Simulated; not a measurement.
# Al2H5, PBE: a self-consistent calculation at fixed positions

Program: an electronic-structure code (development build), plane waves with its own PAW datasets. The cell is a crystal's, with a point defect. It was generated, and needn't be a real material.

## Input

Lengths are in Å, energies in eV and positions fractional. Keys for the starting density, mixing and convergence are left out.

```yaml
crystal:
  lattice:
    - [2.200731, 3.7782, -0.061978]
    - [-2.289868, 3.829663, 0.009689]
    - [-0.033769, -2.562695, 3.973451]
  atoms:
    - { symbol: Al, position: [0.004385, 0.003189, 0.999195] }
    - { symbol: Al, position: [0.502127, 0.5093, 0.505615] }
    - { symbol: H, position: [0.895158, 0.618004, 0.765768] }
    - { symbol: H, position: [0.24728, 0.878217, 0.744259] }
    - { symbol: H, position: [0.610982, 0.243621, 0.751506] }
    - { symbol: H, position: [0.764132, 0.115498, 0.263874] }
    - { symbol: H, position: [0.38971, 0.735344, 0.243551] }
kpoints:
  mp_grid: { grid: [5, 5, 5], shift: [0.0, 0.5, 0.0] }
magnetization:
  spin_polarized: false
scf:
  occupations: { method: fermi_dirac }
hamiltonian:
  pseudopotentials: { kind: paw }
  xc: pbe
total_charge: 1
basis:
  ecutwfc: 420
```

## Result

- Free energy: -1156.0036 eV per cell, -165.1434 eV per atom (its zero depends on the PAW datasets)
- Energy extrapolated to zero smearing: -1155.9988 eV per cell
- Valence electrons: 10
- k-points at the start of the run: 63
- Spin: not polarised

Electrons near each atom are the smooth valence density's integral over a sphere (radii in Å: Al 1.40, H 0.66). The spheres may overlap, only waves up to 11 Å⁻¹ are summed, and the values aren't ionic charges.

| Atom | Electrons |
|---|---|
| Al 1 | 2.09 |
| Al 2 | 2.07 |
| H 3 | 0.71 |
| H 4 | 0.70 |
| H 5 | 0.68 |
| H 6 | 0.67 |
| H 7 | 0.70 |

Long-wave Fourier components of the smooth valence density, as its integral over the cell times exp(-iG·r), in electrons:

| h k l | d, Å | Re | Im |
|---|---|---|---|
| 0 0 1 | 3.954 | 0.02 | 1.07 |
| 0 1 0 | 3.733 | 0.63 | 0.79 |
| 1 1 -1 | 3.636 | 0.03 | 1.06 |
| 1 0 0 | 3.605 | -0.59 | 0.66 |
| 1 0 -1 | 3.267 | 1.01 | -0.69 |
| 0 1 -1 | 3.231 | 0.91 | 0.66 |
| 1 1 0 | 3.181 | 2.54 | 0.04 |
| 0 1 1 | 2.386 | 0.01 | -0.34 |
| 1 1 -2 | 2.355 | -1.00 | 0.03 |
| 1 0 1 | 2.306 | 0.12 | 0.48 |
| 1 -1 0 | 2.244 | -1.61 | -0.61 |
| 1 2 -1 | 2.230 | -1.13 | -0.55 |
| 2 1 -1 | 2.186 | -1.23 | 0.47 |
| 1 0 -2 | 2.048 | 0.55 | -0.46 |

This state isn't known to be the ground state.
